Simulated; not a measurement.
# Rh2O4, PBE +U: a self-consistent calculation at fixed positions

Program: an electronic-structure code (development build), plane waves with its own PAW datasets. The cell is a known structure type with other elements put in, at an estimated volume. It was generated, and needn't be a real material.

## Input

Lengths are in Å, energies in eV and positions fractional. Keys for the starting density, mixing and convergence are left out.

```yaml
crystal:
  lattice:
    - [4.52316303, 0.0, 0.0]
    - [0.0, 4.52316303, 0.0]
    - [0.0, 0.0, 2.9733088]
  atoms:
    - { symbol: Rh, position: [0.0, 0.0, 0.0], spin: 5.0 }
    - { symbol: Rh, position: [0.5, 0.5, 0.5], spin: -5.0 }
    - { symbol: O, position: [0.304, 0.304, 0.0] }
    - { symbol: O, position: [0.696, 0.696, 0.0] }
    - { symbol: O, position: [0.804, 0.196, 0.5] }
    - { symbol: O, position: [0.196, 0.804, 0.5] }
kpoints:
  mp_grid: { grid: [4, 4, 6], shift: [0.0, 0.0, 0.5] }
magnetization:
  spin_polarized: true
scf:
  occupations: { method: fermi_dirac, width: 0.0144 }
  lower_state_search: "off"
hamiltonian:
  pseudopotentials: { kind: paw }
  xc: pbe
  hubbard:
    projectors: all-electron-ortho-atomic
    sites: [{ species: Rh, l: d, u_eff: 1.57 }]
basis:
  ecutwfc: 420
```

## Result

- Free energy: -15067.8554 eV per cell, -2511.3092 eV per atom (its zero depends on the PAW datasets)
- Energy extrapolated to zero smearing: -15067.8538 eV per cell
- Valence electrons: 58
- k-points at the start of the run: 21
- Spin: collinear
- Total spin moment of the cell: about -0.2 μB

Electrons near each atom are the smooth valence density's integral over a sphere (radii in Å: Rh 1.40, O 0.95). The spheres may overlap, only waves up to 11 Å⁻¹ are summed, and the values aren't ionic charges. The spin moments are the program's own, from other spheres that don't overlap.

| Atom | Electrons | Spin moment, μB |
|---|---|---|
| Rh 1 | 17.19 | -0.05 |
| Rh 2 | 17.19 | -0.05 |
| O 3 | 5.74 | -0.03 |
| O 4 | 5.74 | -0.03 |
| O 5 | 5.74 | -0.03 |
| O 6 | 5.74 | -0.03 |

Long-wave Fourier components of the smooth valence density, as its integral over the cell times exp(-iG·r), in electrons:

| h k l | d, Å | Re | Im |
|---|---|---|---|
| 1 1 0 | 3.198 | 24.0 | 0.00 |
| 1 -1 0 | 3.198 | 24.0 | 0.00 |
| 0 1 1 | 2.485 | 12.5 | 0.00 |
| 0 1 -1 | 2.485 | 12.5 | 0.00 |
| 1 0 1 | 2.485 | 12.5 | 0.00 |
| 1 0 -1 | 2.485 | 12.5 | 0.00 |
| 0 2 0 | 2.262 | 5.08 | 0.00 |
| 2 0 0 | 2.262 | 5.08 | 0.00 |
| 1 1 1 | 2.178 | -11.8 | 0.00 |
| 1 1 -1 | 2.178 | -11.8 | 0.00 |
| 1 -1 1 | 2.178 | 11.8 | 0.00 |
| 1 -1 -1 | 2.178 | 11.8 | 0.00 |
| 1 2 0 | 2.023 | 7.25 | 0.00 |
| 1 -2 0 | 2.023 | -7.25 | 0.00 |

This state isn't known to be the ground state.
